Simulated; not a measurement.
# SbSe4Na3, a composed functional: a self-consistent calculation at fixed positions

Program: an electronic-structure code (development build), plane waves with its own PAW datasets. The cell is strained, with displaced atoms. It was generated, and needn't be a real material.

## Input

Lengths are in Å, energies in eV and positions fractional. Keys for the starting density, mixing and convergence are left out.

```yaml
crystal:
  lattice:
    - [-3.682927, 3.725202, 3.707061]
    - [3.652706, -3.736478, 3.688115]
    - [3.745991, 3.799541, -3.718336]
  atoms:
    - { symbol: Sb, position: [0.984411, 0.959212, 0.965708] }
    - { symbol: Se, position: [0.452187, 0.413591, 0.391488] }
    - { symbol: Se, position: [0.639929, 0.990376, 0.990594] }
    - { symbol: Se, position: [0.002689, 0.033248, 0.620069] }
    - { symbol: Se, position: [0.00934, 0.631831, 0.987641] }
    - { symbol: Na, position: [0.022895, 0.478231, 0.515259] }
    - { symbol: Na, position: [0.55382, 0.081414, 0.562541] }
    - { symbol: Na, position: [0.496823, 0.4946, 0.999064] }
kpoints:
  mp_grid: { grid: [4, 4, 4], shift: [0.5, 0.5, 0.5] }
magnetization:
  spin_polarized: false
scf:
  occupations: { method: fermi_dirac, width: 0.0336 }
  lower_state_search: "off"
hamiltonian:
  pseudopotentials: { kind: paw }
  xc: { exchange: r2scan, correlation: pbesol }
basis:
  ecutwfc: 500
```

## Result

- Free energy: -32921.9886 eV per cell, -4115.2486 eV per atom (its zero depends on the PAW datasets)
- Energy extrapolated to zero smearing: -32921.9886 eV per cell
- Valence electrons: 106
- k-points at the start of the run: 32
- Spin: not polarised

Electrons near each atom are the smooth valence density's integral over a sphere (radii in Å: Sb 1.40, Se 1.40, Na 1.40). The spheres may overlap, only waves up to 11 Å⁻¹ are summed, and the values aren't ionic charges.

| Atom | Electrons |
|---|---|
| Sb 1 | 13.36 |
| Se 2 | 14.96 |
| Se 3 | 15.20 |
| Se 4 | 15.10 |
| Se 5 | 15.33 |
| Na 6 | 8.18 |
| Na 7 | 8.22 |
| Na 8 | 8.22 |

Long-wave Fourier components of the smooth valence density, as the integral over the cell of the density times exp(-iG·r), in electrons:

| h k l | d, Å | Re | Im |
|---|---|---|---|
| 0 0 1 | 5.320 | 11.4 | 9.03 |
| 0 1 -1 | 5.282 | 11.4 | 4.83 |
| 1 0 0 | 5.266 | 10.1 | 8.08 |
| 1 0 -1 | 5.251 | 12.4 | -6.00 |
| 1 -1 0 | 5.231 | 13.6 | -0.30 |
| 0 1 0 | 5.209 | 9.04 | -1.19 |
| 1 -1 1 | 3.762 | -6.76 | -2.09 |
| 1 -1 -1 | 3.699 | -1.03 | 1.09 |
| 1 1 -1 | 3.697 | -6.98 | 10.6 |
| 0 1 -2 | 3.079 | 2.61 | 25.6 |
| 1 0 1 | 3.064 | 2.10 | 25.1 |
| 1 0 -2 | 3.055 | 2.69 | 22.2 |
| 1 1 -2 | 3.047 | 2.91 | 22.6 |
| 2 -1 0 | 3.038 | -8.64 | -15.8 |

This state isn't known to be the ground state.
